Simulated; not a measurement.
# Ag4Er2In2, a composed functional: a self-consistent calculation at fixed positions

Program: an electronic-structure code (development build), plane waves with its own PAW datasets. The cell is a slab in vacuum. It was generated, and needn't be a real material.

## Input

Lengths are in Å, energies in eV and positions fractional. Keys for the starting density, mixing and convergence are left out.

```yaml
crystal:
  lattice:
    - [6.760252, 0.0, 0.0]
    - [-0.154968, 5.038702, 0.0]
    - [0.0, 0.0, 19.59240848]
  atoms:
    - { symbol: Ag, position: [0.511647, 0.772767, 0.43426353] }
    - { symbol: Ag, position: [0.013604, 0.228659, 0.56454768] }
    - { symbol: Ag, position: [0.007274, 0.728412, 0.43384151] }
    - { symbol: Ag, position: [0.518535, 0.258836, 0.56448145] }
    - { symbol: Er, position: [0.268298, 0.248895, 0.43945176] }
    - { symbol: Er, position: [0.763376, 0.756768, 0.56615849] }
    - { symbol: In, position: [0.756805, 0.235524, 0.43629467] }
    - { symbol: In, position: [0.288873, 0.77402, 0.56097535] }
kpoints:
  mp_grid: { grid: [3, 4, 1], shift: [0.5, 0.0, 0.0] }
magnetization:
  spin_polarized: false
scf:
  occupations: { method: fermi_dirac }
hamiltonian:
  pseudopotentials: { kind: paw }
  xc: { exchange: r2scan, correlation: pbe }
efield:
  axis: 3
  dipole_correction: true
basis:
  ecutwfc: 500
```

## Result

- Free energy: -65824.4838 eV per cell, -8228.0605 eV per atom (its zero depends on the PAW datasets)
- Energy extrapolated to zero smearing: -65824.0384 eV per cell
- Valence electrons: 146
- k-points at the start of the run: 7
- Spin: not polarised

Electrons near each atom are the smooth valence density's integral over a sphere (radii in Å: Ag 1.40, Er 1.40, In 1.40). The spheres may overlap, only waves up to 11 Å⁻¹ are summed, and the values aren't ionic charges.

| Atom | Electrons |
|---|---|
| Ag 1 | 18.07 |
| Ag 2 | 18.04 |
| Ag 3 | 18.02 |
| Ag 4 | 18.08 |
| Er 5 | 19.94 |
| Er 6 | 19.94 |
| In 7 | 11.41 |
| In 8 | 11.42 |

Long-wave Fourier components of the smooth valence density, as its integral over the cell times exp(-iG·r), in electrons:

| h k l | d, Å | Re | Im |
|---|---|---|---|
| 0 0 1 | 19.592 | -133 | 0.19 |
| 0 0 2 | 9.796 | 96.4 | -0.29 |
| 1 0 0 | 6.757 | -2.83 | 1.38 |
| 0 0 3 | 6.531 | -46.6 | 0.25 |
| 1 0 1 | 6.388 | -3.76 | -0.70 |
| 1 0 -1 | 6.388 | 9.03 | -1.16 |
| 1 0 2 | 5.562 | 9.59 | -0.72 |
| 1 0 -2 | 5.562 | -13.8 | 0.19 |
| 0 1 0 | 5.039 | 4.83 | -0.26 |
| 0 0 4 | 4.898 | -4.85 | -0.05 |
| 0 1 1 | 4.880 | -0.61 | 1.46 |
| 0 1 -1 | 4.880 | -8.19 | -0.41 |
| 1 0 3 | 4.696 | -13.6 | 2.42 |
| 1 0 -3 | 4.696 | 16.2 | 1.13 |

This state isn't known to be the ground state.
